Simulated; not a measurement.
# Yb2Au2Bi2, a composed functional: a self-consistent calculation at fixed positions

Program: an electronic-structure code (development build), plane waves with its own PAW datasets. The cell is a crystal's, with a point defect. It was generated, and needn't be a real material.

## Input

Lengths are in Å, energies in eV and positions fractional. Keys for the starting density, mixing and convergence are left out.

```yaml
crystal:
  lattice:
    - [-3.179228, 6.576179, 3.214585]
    - [3.311296, -0.043931, 3.434516]
    - [3.29428, 3.359073, -0.026916]
  atoms:
    - { symbol: Yb, position: [0.126035, 0.373842, 0.235016] }
    - { symbol: Yb, position: [0.626254, 0.907511, 0.229194] }
    - { symbol: Au, position: [0.253313, 0.773009, 0.502607] }
    - { symbol: Bi, position: [0.743612, 0.234699, 0.523314] }
    - { symbol: Au, position: [0.001957, 0.999622, 0.98986] }
    - { symbol: Bi, position: [0.491001, 0.513217, 0.995603] }
kpoints:
  mp_grid: { grid: [3, 4, 5], shift: [0.0, 0.0, 0.5] }
magnetization:
  spin_polarized: false
scf:
  occupations: { method: fermi_dirac }
  lower_state_search: "off"
hamiltonian:
  pseudopotentials: { kind: paw }
  xc:
    exchange: { pbe: { weight: 1.0, kappa: 1.012, mu: 0.2727 } }
    correlation: { pbe: { weight: 1.0, beta: 0.0432 } }
basis:
  ecutwfc: 420
```

## Result

- Free energy: -79325.8729 eV per cell, -13220.9788 eV per atom (its zero depends on the PAW datasets)
- Energy extrapolated to zero smearing: -79325.7533 eV per cell
- Valence electrons: 116
- k-points at the start of the run: 31
- Spin: not polarised

Electrons near each atom are the smooth valence density's integral over a sphere (radii in Å: Yb 1.40, Au 1.40, Bi 1.40). The spheres may overlap, only waves up to 11 Å⁻¹ are summed, and the values aren't ionic charges.

| Atom | Electrons |
|---|---|
| Yb 1 | 22.27 |
| Yb 2 | 22.43 |
| Au 3 | 17.91 |
| Bi 4 | 13.11 |
| Au 5 | 17.90 |
| Bi 6 | 13.10 |

Long-wave Fourier components of the smooth valence density, as the integral over the cell of the density times exp(-iG·r), in electrons:

| h k l | d, Å | Re | Im |
|---|---|---|---|
| 1 0 0 | 7.488 | 3.32 | -5.12 |
| 0 1 0 | 4.139 | 9.92 | 1.83 |
| 1 0 1 | 4.071 | 3.10 | 4.53 |
| 0 1 1 | 3.991 | 0.05 | -4.86 |
| 1 -1 0 | 3.910 | -3.41 | 37.2 |
| 0 0 1 | 3.884 | 4.30 | -34.3 |
| 1 1 1 | 3.846 | -0.02 | 40.5 |
| 2 0 0 | 3.744 | -0.57 | -36.2 |
| 1 1 0 | 3.390 | 8.73 | 2.43 |
| 2 0 1 | 3.332 | 8.30 | -3.02 |
| 1 -1 -1 | 3.269 | 7.86 | 3.27 |
| 1 0 -1 | 3.044 | 4.95 | 3.35 |
| 2 -1 0 | 3.041 | 5.28 | -0.41 |
| 2 1 1 | 3.041 | 4.40 | 5.68 |

This state isn't known to be the ground state.
